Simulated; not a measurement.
# Na4Hg4, PBE: a self-consistent calculation at fixed positions

Program: an electronic-structure code (development build), plane waves with its own PAW datasets. The cell is strained, with displaced atoms. It was generated, and needn't be a real material.

## Input

Lengths are in Å, energies in eV and positions fractional. Keys for the starting density, mixing and convergence are left out.

```yaml
crystal:
  lattice:
    - [3.53979, 5.1413, -0.073573]
    - [3.517257, -5.126284, -0.114886]
    - [0.136561, -0.019948, -5.142702]
  atoms:
    - { symbol: Na, position: [0.365173, 0.633859, 0.747588] }
    - { symbol: Na, position: [0.640548, 0.370542, 0.241361] }
    - { symbol: Hg, position: [0.303824, 0.125692, 0.763863] }
    - { symbol: Hg, position: [0.70606, 0.87738, 0.251686] }
    - { symbol: Hg, position: [0.127739, 0.295646, 0.245413] }
    - { symbol: Hg, position: [0.884829, 0.703707, 0.739405] }
    - { symbol: Na, position: [0.822028, 0.182817, 0.750037] }
    - { symbol: Na, position: [0.187107, 0.813028, 0.242142] }
kpoints:
  mp_grid: { grid: [3, 3, 4], shift: [0.5, 0.0, 0.5] }
magnetization:
  spin_polarized: false
scf:
  occupations: { method: fermi_dirac, width: 0.013 }
  lower_state_search: "off"
hamiltonian:
  pseudopotentials: { kind: paw }
  xc: pbe
basis:
  ecutwfc: 420
```

## Result

- Free energy: -61201.2778 eV per cell, -7650.1597 eV per atom (its zero depends on the PAW datasets)
- Energy extrapolated to zero smearing: -61201.2771 eV per cell
- Valence electrons: 116
- k-points at the start of the run: 18
- Spin: not polarised

Electrons near each atom are the smooth valence density's integral over a sphere (radii in Å: Na 1.40, Hg 1.40). The spheres may overlap, only waves up to 11 Å⁻¹ are summed, and the values aren't ionic charges.

| Atom | Electrons |
|---|---|
| Na 1 | 8.32 |
| Na 2 | 8.32 |
| Hg 3 | 18.59 |
| Hg 4 | 18.59 |
| Hg 5 | 18.60 |
| Hg 6 | 18.59 |
| Na 7 | 8.35 |
| Na 8 | 8.36 |

Long-wave Fourier components of the smooth valence density, as its integral over the cell times exp(-iG·r), in electrons:

| h k l | d, Å | Re | Im |
|---|---|---|---|
| 1 0 0 | 5.824 | 10.8 | -0.67 |
| 0 1 0 | 5.799 | 10.3 | -0.03 |
| 0 0 1 | 5.137 | 1.35 | -0.07 |
| 1 -1 0 | 5.134 | 18.2 | -0.52 |
| 0 1 1 | 3.941 | -4.10 | -2.42 |
| 1 0 1 | 3.930 | 4.75 | -2.18 |
| 1 0 -1 | 3.779 | -6.36 | -2.36 |
| 0 1 -1 | 3.756 | 5.74 | -2.42 |
| 1 -1 -1 | 3.646 | -26.4 | 0.38 |
| 1 -1 1 | 3.617 | 26.2 | -1.92 |
| 1 1 0 | 3.525 | -21.2 | 1.26 |
| 2 -1 0 | 3.084 | -2.74 | 0.02 |
| 1 -2 0 | 3.073 | -2.65 | 1.61 |
| 1 1 1 | 2.981 | -0.98 | -1.07 |

This state isn't known to be the ground state.
